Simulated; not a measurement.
# PbCs2Cl6, a composed functional: a self-consistent calculation at fixed positions

Program: an electronic-structure code (development build), plane waves with its own PAW datasets. The cell matches entry 1010403 of the Crystallography Open Database, at 1.022 times its volume per atom.

## Input

Lengths are in Å, energies in eV and positions fractional. Keys for the starting density, mixing and convergence are left out.

```yaml
crystal:
  lattice:
    - [0.0, 5.245917, 5.245917]
    - [5.245917, 0.0, 5.245917]
    - [5.245917, 5.245917, 0.0]
  atoms:
    - { symbol: Pb, position: [0.0, 0.0, 0.0] }
    - { symbol: Cs, position: [0.25, 0.25, 0.25] }
    - { symbol: Cs, position: [0.75, 0.75, 0.75] }
    - { symbol: Cl, position: [0.76, 0.24, 0.24] }
    - { symbol: Cl, position: [0.24, 0.76, 0.24] }
    - { symbol: Cl, position: [0.24, 0.76, 0.76] }
    - { symbol: Cl, position: [0.76, 0.24, 0.76] }
    - { symbol: Cl, position: [0.24, 0.24, 0.76] }
    - { symbol: Cl, position: [0.76, 0.76, 0.24] }
kpoints:
  mp_grid: { grid: [2, 2, 2], shift: [0, 0, 0] }
magnetization:
  spin_polarized: false
scf:
  occupations: { method: fermi_dirac, width: 0.1324 }
hamiltonian:
  pseudopotentials: { kind: paw }
  xc: { exchange: pbesol, correlation: pbesol, exx: { coeff: 0.331 } }
basis:
  ecutwfc: 420
```

## Result

The hybrid ran on the mesh above. Its free energy and density were then corrected to a 3×3×3 mesh, by adding the change that a PBEsol run showed between the two meshes.

- Free energy: -29483.8183 eV per cell, -3275.9798 eV per atom (its zero depends on the PAW datasets)
- Valence electrons: 74
- k-points at the start of the run: 3
- Spin: not polarised

Electrons near each atom are the smooth valence density's integral over a sphere (radii in Å: Pb 1.40, Cs 1.40, Cl 1.28). The spheres may overlap, only waves up to 11 Å⁻¹ are summed, and the values aren't ionic charges.

| Atom | Electrons |
|---|---|
| Pb 1 | 11.96 |
| Cs 2 | 6.67 |
| Cs 3 | 6.67 |
| Cl 4 | 6.20 |
| Cl 5 | 6.20 |
| Cl 6 | 6.20 |
| Cl 7 | 6.20 |
| Cl 8 | 6.20 |
| Cl 9 | 6.20 |

Long-wave Fourier components of the smooth valence density, as its integral over the cell times exp(-iG·r), in electrons:

| h k l | d, Å | Re | Im |
|---|---|---|---|
| 0 0 1 | 6.058 | 13.7 | 0.00 |
| 0 1 0 | 6.058 | 13.7 | 0.00 |
| 1 0 0 | 6.058 | 13.7 | 0.00 |
| 1 1 1 | 6.058 | 13.7 | 0.00 |
| 0 1 1 | 5.246 | 10.2 | 0.00 |
| 1 0 1 | 5.246 | 10.2 | 0.00 |
| 1 1 0 | 5.246 | 10.2 | 0.00 |
| 1 -1 0 | 3.709 | 8.40 | 0.00 |
| 0 1 -1 | 3.709 | 8.40 | 0.00 |
| 1 0 -1 | 3.709 | 8.40 | 0.00 |
| 1 1 2 | 3.709 | 8.40 | 0.00 |
| 1 2 1 | 3.709 | 8.40 | 0.00 |
| 2 1 1 | 3.709 | 8.40 | 0.00 |
| 0 2 1 | 3.163 | 7.28 | 0.00 |

This state isn't known to be the ground state.
